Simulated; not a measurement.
# Ge8Co4, a composed functional: a self-consistent calculation at fixed positions

Program: an electronic-structure code (development build), plane waves with its own PAW datasets. The cell is a known structure type with other elements put in, then strained and with its atoms displaced. It was generated, and needn't be a real material.

## Input

Lengths are in Å, energies in eV and positions fractional. Keys for the starting density, mixing and convergence are left out.

```yaml
crystal:
  lattice:
    - [5.307513, 0.147093, 0.007371]
    - [0.147093, 5.345519, -0.058387]
    - [0.007371, -0.058387, 5.386634]
  atoms:
    - { symbol: Ge, position: [0.390303, 0.374876, 0.390019] }
    - { symbol: Ge, position: [0.122223, 0.610696, 0.884232] }
    - { symbol: Ge, position: [0.871684, 0.119484, 0.619558] }
    - { symbol: Ge, position: [0.608966, 0.875074, 0.113702] }
    - { symbol: Ge, position: [0.615244, 0.622338, 0.618571] }
    - { symbol: Ge, position: [0.880398, 0.364059, 0.116718] }
    - { symbol: Ge, position: [0.117764, 0.868038, 0.383809] }
    - { symbol: Ge, position: [0.372945, 0.141835, 0.872227] }
    - { symbol: Co, position: [0.001072, 0.996113, 0.999886] }
    - { symbol: Co, position: [0.492851, 0.992417, 0.508521] }
    - { symbol: Co, position: [0.483181, 0.503993, 0.00968] }
    - { symbol: Co, position: [0.991003, 0.505688, 0.499059] }
kpoints:
  mp_grid: { grid: [4, 4, 4], shift: [0.0, 0.0, 0.0] }
magnetization:
  spin_polarized: false
scf:
  occupations: { method: fermi_dirac }
  lower_state_search: "off"
hamiltonian:
  pseudopotentials: { kind: paw }
  xc: { exchange: { pbe: 0.46, rpbe: 0.54 }, correlation: pbe }
basis:
  ecutwfc: 420
```

## Result

- Free energy: -54890.5552 eV per cell, -4574.2129 eV per atom (its zero depends on the PAW datasets)
- Energy extrapolated to zero smearing: -54890.4373 eV per cell
- Valence electrons: 180
- k-points at the start of the run: 36
- Spin: not polarised

Electrons near each atom are the smooth valence density's integral over a sphere (radii in Å: Ge 1.40, Co 1.39). The spheres may overlap, only waves up to 11 Å⁻¹ are summed, and the values aren't ionic charges.

| Atom | Electrons |
|---|---|
| Ge 1 | 13.61 |
| Ge 2 | 13.71 |
| Ge 3 | 13.48 |
| Ge 4 | 13.45 |
| Ge 5 | 13.72 |
| Ge 6 | 13.58 |
| Ge 7 | 13.57 |
| Ge 8 | 13.64 |
| Co 9 | 17.69 |
| Co 10 | 17.84 |
| Co 11 | 17.85 |
| Co 12 | 17.67 |

Long-wave Fourier components of the smooth valence density, as its integral over the cell times exp(-iG·r), in electrons:

| h k l | d, Å | Re | Im |
|---|---|---|---|
| 0 0 1 | 5.386 | -0.53 | 1.23 |
| 0 1 0 | 5.338 | -1.31 | 0.32 |
| 1 0 0 | 5.301 | -1.30 | -1.81 |
| 1 1 0 | 3.870 | 1.17 | 1.23 |
| 0 1 -1 | 3.834 | -1.92 | -2.56 |
| 1 0 1 | 3.785 | 1.68 | -2.76 |
| 1 0 -1 | 3.771 | 0.67 | -1.88 |
| 0 1 1 | 3.751 | 0.79 | -0.70 |
| 1 -1 0 | 3.662 | 0.33 | 1.46 |
| 1 1 -1 | 3.163 | 22.4 | 4.14 |
| 1 1 1 | 3.123 | 19.9 | -1.63 |
| 1 -1 1 | 3.053 | 21.4 | 5.48 |
| 1 -1 -1 | 3.004 | 22.1 | 4.22 |
| 0 0 2 | 2.693 | 54.8 | -2.66 |

This state isn't known to be the ground state.
